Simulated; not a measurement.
# CeHg2, a composed functional: a self-consistent calculation at fixed positions

Program: an electronic-structure code (development build), plane waves with its own PAW datasets. The cell is a slab in vacuum. It was generated, and needn't be a real material.

## Input

Lengths are in Å, energies in eV and positions fractional. Keys for the starting density, mixing and convergence are left out.

```yaml
crystal:
  lattice:
    - [5.01432, 0.0, 0.0]
    - [2.502164, 4.367271, 0.0]
    - [0.0, 0.0, 18.81326259]
  atoms:
    - { symbol: Ce, position: [0.997987, 0.003445, 0.54819107] }
    - { symbol: Hg, position: [0.674208, 0.670084, 0.45476298] }
    - { symbol: Hg, position: [0.317005, 0.337417, 0.45180893] }
kpoints:
  mp_grid: { grid: [4, 4, 1], shift: [0.5, 0.0, 0.0] }
magnetization:
  spin_polarized: false
scf:
  occupations: { method: fermi_dirac, width: 0.023 }
  lower_state_search: "off"
hamiltonian:
  pseudopotentials: { kind: paw }
  xc:
    exchange: { pbe: { weight: 1.0, kappa: 0.483, mu: 0.2003 } }
    correlation: pbe
efield:
  axis: 3
  dipole_correction: true
basis:
  ecutwfc: 420
```

## Result

- Free energy: -34077.4775 eV per cell, -11359.1592 eV per atom (its zero depends on the PAW datasets)
- Energy extrapolated to zero smearing: -34077.4511 eV per cell
- Valence electrons: 52
- k-points at the start of the run: 8
- Spin: not polarised

Electrons near each atom are the smooth valence density's integral over a sphere (radii in Å: Ce 1.40, Hg 1.40). The spheres may overlap, only waves up to 11 Å⁻¹ are summed, and the values aren't ionic charges.

| Atom | Electrons |
|---|---|
| Ce 1 | 9.21 |
| Hg 2 | 18.59 |
| Hg 3 | 18.58 |

Long-wave Fourier components of the smooth valence density, as its integral over the cell times exp(-iG·r), in electrons:

| h k l | d, Å | Re | Im |
|---|---|---|---|
| 0 0 1 | 18.813 | -48.9 | -8.01 |
| 0 0 2 | 9.407 | 40.4 | 15.0 |
| 0 0 3 | 6.271 | -28.5 | -20.1 |
| 0 0 4 | 4.703 | 15.5 | 22.7 |
| 0 1 0 | 4.367 | -8.71 | 0.23 |
| 1 0 0 | 4.351 | -6.55 | -0.28 |
| 1 1 0 | 4.346 | -10.6 | -0.14 |
| 0 1 1 | 4.254 | 8.22 | 6.22 |
| 0 1 -1 | 4.254 | 8.40 | -6.80 |
| 1 0 1 | 4.239 | 5.89 | 6.07 |
| 1 0 -1 | 4.239 | 6.65 | -5.68 |
| 1 1 1 | 4.235 | 10.3 | 7.23 |
| 1 1 -1 | 4.235 | 9.87 | -6.82 |
| 0 1 2 | 3.961 | -7.03 | -11.5 |

This state isn't known to be the ground state.
